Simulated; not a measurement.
# Ni4Mn4P4, r2SCAN: a self-consistent calculation at fixed positions

Program: an electronic-structure code (development build), plane waves with its own PAW datasets. The cell is a known structure type with other elements put in, then strained and with its atoms displaced. It was generated, and needn't be a real material.

## Input

Lengths are in Å, energies in eV and positions fractional. Keys for the starting density, mixing and convergence are left out.

```yaml
crystal:
  lattice:
    - [5.989734, 0.008729, -0.151841]
    - [0.005111, 3.624252, 0.026227]
    - [-0.171127, 0.050478, 6.657283]
  atoms:
    - { symbol: Ni, position: [0.149478, 0.227517, 0.447038] }
    - { symbol: Ni, position: [0.36844, 0.749109, 0.943282] }
    - { symbol: Ni, position: [0.636017, 0.251424, 0.065391] }
    - { symbol: Ni, position: [0.860495, 0.744969, 0.564765] }
    - { symbol: Mn, position: [0.039683, 0.24522, 0.847721] }
    - { symbol: Mn, position: [0.46362, 0.752662, 0.337104] }
    - { symbol: Mn, position: [0.52443, 0.255484, 0.657405] }
    - { symbol: Mn, position: [0.979621, 0.741777, 0.161427] }
    - { symbol: P, position: [0.778323, 0.237753, 0.35919] }
    - { symbol: P, position: [0.70934, 0.749897, 0.8683] }
    - { symbol: P, position: [0.297572, 0.260989, 0.121603] }
    - { symbol: P, position: [0.207584, 0.754227, 0.63477] }
kpoints:
  mp_grid: { grid: [3, 5, 3], shift: [0.0, 0.0, 0.0] }
magnetization:
  spin_polarized: false
scf:
  occupations: { method: fermi_dirac }
  lower_state_search: "off"
hamiltonian:
  pseudopotentials: { kind: paw }
  xc: r2scan
basis:
  ecutwfc: 500
```

## Result

- Free energy: -42034.7937 eV per cell, -3502.8995 eV per atom (its zero depends on the PAW datasets)
- Energy extrapolated to zero smearing: -42034.4738 eV per cell
- Valence electrons: 152
- k-points at the start of the run: 23
- Spin: not polarised

Electrons near each atom are the smooth valence density's integral over a sphere (radii in Å: Ni 1.38, Mn 1.40, P 1.39). The spheres may overlap, only waves up to 11 Å⁻¹ are summed, and the values aren't ionic charges.

| Atom | Electrons |
|---|---|
| Ni 1 | 18.28 |
| Ni 2 | 18.54 |
| Ni 3 | 18.56 |
| Ni 4 | 18.30 |
| Mn 5 | 14.54 |
| Mn 6 | 14.55 |
| Mn 7 | 14.52 |
| Mn 8 | 14.44 |
| P 9 | 5.16 |
| P 10 | 5.18 |
| P 11 | 5.38 |
| P 12 | 5.34 |

Long-wave Fourier components of the smooth valence density, as its integral over the cell times exp(-iG·r), in electrons:

| h k l | d, Å | Re | Im |
|---|---|---|---|
| 0 0 1 | 6.650 | 0.73 | -0.30 |
| 1 0 0 | 5.984 | -2.16 | -2.83 |
| 1 0 -1 | 4.566 | -12.9 | -0.71 |
| 1 0 1 | 4.339 | -12.6 | 1.41 |
| 0 1 0 | 3.624 | 1.04 | 0.14 |
| 0 0 2 | 3.325 | 22.9 | -2.58 |
| 0 1 1 | 3.202 | 7.81 | -0.34 |
| 0 1 -1 | 3.162 | -11.6 | 0.69 |
| 1 1 0 | 3.104 | 0.06 | -0.88 |
| 1 -1 0 | 3.095 | 2.03 | -3.09 |
| 2 0 0 | 2.992 | 22.8 | -0.56 |
| 1 0 -2 | 2.972 | -29.1 | -1.43 |
| 1 -1 -1 | 2.849 | -29.6 | -0.17 |
| 1 0 2 | 2.845 | 28.8 | -1.91 |

This state isn't known to be the ground state.
